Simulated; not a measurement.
# AgO2Fe, r2SCAN: a self-consistent calculation at fixed positions

Program: an electronic-structure code (development build), plane waves with its own PAW datasets. The cell is strained, with displaced atoms. It was generated, and needn't be a real material.

## Input

Lengths are in Å, energies in eV and positions fractional. Keys for the starting density, mixing and convergence are left out.

```yaml
crystal:
  lattice:
    - [3.07545, -0.069173, -0.00177]
    - [-1.59763, 2.732223, -0.034004]
    - [-1.561302, 0.851652, 6.202132]
  atoms:
    - { symbol: Ag, position: [0.030258, 0.010375, 0.011016] }
    - { symbol: O, position: [0.149531, 0.865983, 0.330246] }
    - { symbol: O, position: [0.904016, 0.102813, 0.681169] }
    - { symbol: Fe, position: [0.417332, 0.460558, 0.494695] }
kpoints:
  mp_grid: { grid: [7, 7, 3], shift: [0.5, 0.0, 0.5] }
magnetization:
  spin_polarized: true
scf:
  occupations: { method: fermi_dirac }
hamiltonian:
  pseudopotentials: { kind: paw }
  xc: r2scan
basis:
  ecutwfc: 500
```

## Result

- Free energy: -13225.8273 eV per cell, -3306.4568 eV per atom (its zero depends on the PAW datasets)
- Energy extrapolated to zero smearing: -13225.8249 eV per cell
- Valence electrons: 47
- k-points at the start of the run: 74
- Spin: collinear
- Total spin moment of the cell: about 5.0 μB

Electrons near each atom are the smooth valence density's integral over a sphere (radii in Å: Ag 1.40, O 0.95, Fe 1.40). The spheres may overlap, only waves up to 11 Å⁻¹ are summed, and the values aren't ionic charges. The spin moments are the program's own, from other spheres that don't overlap.

| Atom | Electrons | Spin moment, μB |
|---|---|---|
| Ag 1 | 18.22 | 0.05 |
| O 2 | 5.76 | 0.32 |
| O 3 | 5.69 | 0.35 |
| Fe 4 | 15.66 | 3.75 |

Long-wave Fourier components of the smooth valence density, as the integral over the cell of the density times exp(-iG·r), in electrons:

| h k l | d, Å | Re | Im |
|---|---|---|---|
| 0 0 1 | 6.211 | -2.47 | -1.45 |
| 0 0 2 | 3.106 | 18.8 | -0.66 |
| 1 -1 -1 | 2.690 | 8.37 | -4.77 |
| 0 1 0 | 2.677 | 7.42 | -2.70 |
| 1 -1 0 | 2.621 | 21.6 | 1.23 |
| 1 0 0 | 2.589 | 7.77 | -8.19 |
| 0 1 1 | 2.571 | 23.0 | 1.46 |
| 1 0 -1 | 2.531 | 22.1 | 3.09 |
| 0 1 -1 | 2.360 | 12.8 | 1.17 |
| 1 -1 -2 | 2.339 | 13.5 | 3.30 |
| 1 0 1 | 2.269 | 10.9 | 3.77 |
| 1 -1 1 | 2.211 | -5.33 | -2.72 |
| 1 0 -2 | 2.158 | -5.33 | -3.75 |
| 0 1 2 | 2.157 | -6.00 | -4.83 |

This state isn't known to be the ground state.
